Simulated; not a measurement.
# S2Pd2F2, PBE +U: a self-consistent calculation at fixed positions

Program: an electronic-structure code (development build), plane waves with its own PAW datasets. The cell is a known structure type with other elements put in, at an estimated volume. It was generated, and needn't be a real material.

## Input

Lengths are in Å, energies in eV and positions fractional. Keys for the starting density, mixing and convergence are left out.

```yaml
crystal:
  lattice:
    - [3.60343976, 0.0, 0.0]
    - [0.0, 3.60343976, 0.0]
    - [0.0, 0.0, 6.30422096]
  atoms:
    - { symbol: S, position: [0.25, 0.25, 0.6485] }
    - { symbol: S, position: [0.75, 0.75, 0.3515] }
    - { symbol: Pd, position: [0.25, 0.25, 0.231] }
    - { symbol: Pd, position: [0.75, 0.75, 0.769] }
    - { symbol: F, position: [0.75, 0.25, 0.0] }
    - { symbol: F, position: [0.25, 0.75, 0.0] }
kpoints:
  mp_grid: { grid: [5, 5, 3], shift: [0.5, 0.5, 0.0] }
magnetization:
  spin_polarized: false
scf:
  occupations: { method: fermi_dirac }
hamiltonian:
  pseudopotentials: { kind: paw }
  xc: pbe
  hubbard:
    projectors: all-electron-ortho-atomic
    sites: [{ species: Pd, l: d, u_eff: 3.65 }]
    double_counting: amf
basis:
  ecutwfc: 420
```

## Result

- Free energy: -17362.7628 eV per cell, -2893.7938 eV per atom (its zero depends on the PAW datasets)
- Energy extrapolated to zero smearing: -17362.6751 eV per cell
- Valence electrons: 62
- k-points at the start of the run: 12
- Spin: not polarised

Electrons near each atom are the smooth valence density's integral over a sphere (radii in Å: S 1.32, Pd 1.40, F 0.96). The spheres may overlap, only waves up to 11 Å⁻¹ are summed, and the values aren't ionic charges.

| Atom | Electrons |
|---|---|
| S 1 | 5.04 |
| S 2 | 5.04 |
| Pd 3 | 17.02 |
| Pd 4 | 17.02 |
| F 5 | 6.68 |
| F 6 | 6.68 |

Eigenvalues of the Hubbard occupation matrices (for one spin):

- Pd 3 4d: 0.79 0.83 0.90 0.90 0.97
- Pd 4 4d: 0.79 0.83 0.90 0.90 0.97

Long-wave Fourier components of the smooth valence density, as its integral over the cell times exp(-iG·r), in electrons:

| h k l | d, Å | Re | Im |
|---|---|---|---|
| 0 0 1 | 6.304 | 11.2 | 0.00 |
| 0 0 2 | 3.152 | -13.8 | 0.00 |
| 0 1 1 | 3.128 | -19.4 | 0.00 |
| 0 1 -1 | 3.128 | 19.4 | 0.00 |
| 1 0 1 | 3.128 | -19.4 | 0.00 |
| 1 0 -1 | 3.128 | 19.4 | 0.00 |
| 1 1 0 | 2.548 | -13.6 | 0.00 |
| 1 -1 0 | 2.548 | 13.6 | 0.00 |
| 0 1 2 | 2.373 | -7.07 | 0.00 |
| 0 1 -2 | 2.373 | 7.07 | 0.00 |
| 1 0 2 | 2.373 | -7.07 | 0.00 |
| 1 0 -2 | 2.373 | 7.07 | 0.00 |
| 1 1 1 | 2.362 | 8.95 | 0.00 |
| 1 1 -1 | 2.362 | 8.95 | 0.00 |

This state isn't known to be the ground state.
